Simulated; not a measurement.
# Sn2C2MgSi, HSE06: a self-consistent calculation at fixed positions

Program: an electronic-structure code (development build), plane waves with its own PAW datasets. The cell is a crystal's, with a point defect. It was generated, and needn't be a real material.

## Input

Lengths are in Å, energies in eV and positions fractional. Keys for the starting density, mixing and convergence are left out.

```yaml
crystal:
  lattice:
    - [3.82783, 0.065677, -0.014552]
    - [-1.857037, 3.48405, -0.041968]
    - [-0.025067, -0.097948, 6.765766]
  atoms:
    - { symbol: Sn, position: [0.336013, 0.674531, 0.375373] }
    - { symbol: Sn, position: [0.667089, 0.333893, 0.599998] }
    - { symbol: C, position: [0.309436, 0.67465, 0.745703] }
    - { symbol: C, position: [0.741036, 0.361967, 0.28515] }
    - { symbol: Mg, position: [0.993484, 0.980852, 0.992763] }
    - { symbol: Si, position: [0.999447, 0.051594, 0.35769] }
kpoints:
  mp_grid: { grid: [4, 3, 2], shift: [0, 0, 0] }
magnetization:
  spin_polarized: false
scf:
  occupations: { method: cold, width: 0.0117 }
hamiltonian:
  pseudopotentials: { kind: paw }
  xc: hse06
total_charge: 1
basis:
  ecutwfc: 420
```

## Result

The hybrid ran on the mesh above. Its free energy and density were then corrected to a 5×5×3 mesh, by adding the change that a PBE run showed between the two meshes.

- Free energy: -15116.5582 eV per cell, -2519.4264 eV per atom (its zero depends on the PAW datasets)
- Valence electrons: 49
- k-points at the start of the run: 14
- Spin: not polarised

Electrons near each atom are the smooth valence density's integral over a sphere (radii in Å: Sn 1.40, C 1.06, Mg 1.40, Si 1.40). The spheres may overlap, only waves up to 11 Å⁻¹ are summed, and the values aren't ionic charges.

| Atom | Electrons |
|---|---|
| Sn 1 | 13.07 |
| Sn 2 | 12.47 |
| C 3 | 3.33 |
| C 4 | 3.76 |
| Mg 5 | 8.64 |
| Si 6 | 4.47 |

Long-wave Fourier components of the smooth valence density, as its integral over the cell times exp(-iG·r), in electrons:

| h k l | d, Å | Re | Im |
|---|---|---|---|
| 0 0 1 | 6.764 | -12.4 | -3.35 |
| 0 1 0 | 3.514 | -2.78 | 0.97 |
| 1 0 0 | 3.408 | -1.29 | 0.51 |
| 0 0 2 | 3.382 | 4.78 | 3.52 |
| 1 -1 0 | 3.315 | -3.89 | -0.16 |
| 0 1 -1 | 3.155 | 7.75 | 2.08 |
| 0 1 1 | 3.083 | 17.9 | 2.09 |
| 1 0 -1 | 3.068 | 17.4 | -0.12 |
| 1 0 1 | 3.020 | 8.05 | -1.66 |
| 1 -1 1 | 2.985 | 18.9 | 0.48 |
| 1 -1 -1 | 2.968 | 7.06 | 0.00 |
| 0 1 -2 | 2.472 | 17.9 | -2.00 |
| 1 0 -2 | 2.425 | -4.45 | 1.30 |
| 0 1 2 | 2.403 | -3.67 | -0.56 |

This state isn't known to be the ground state.
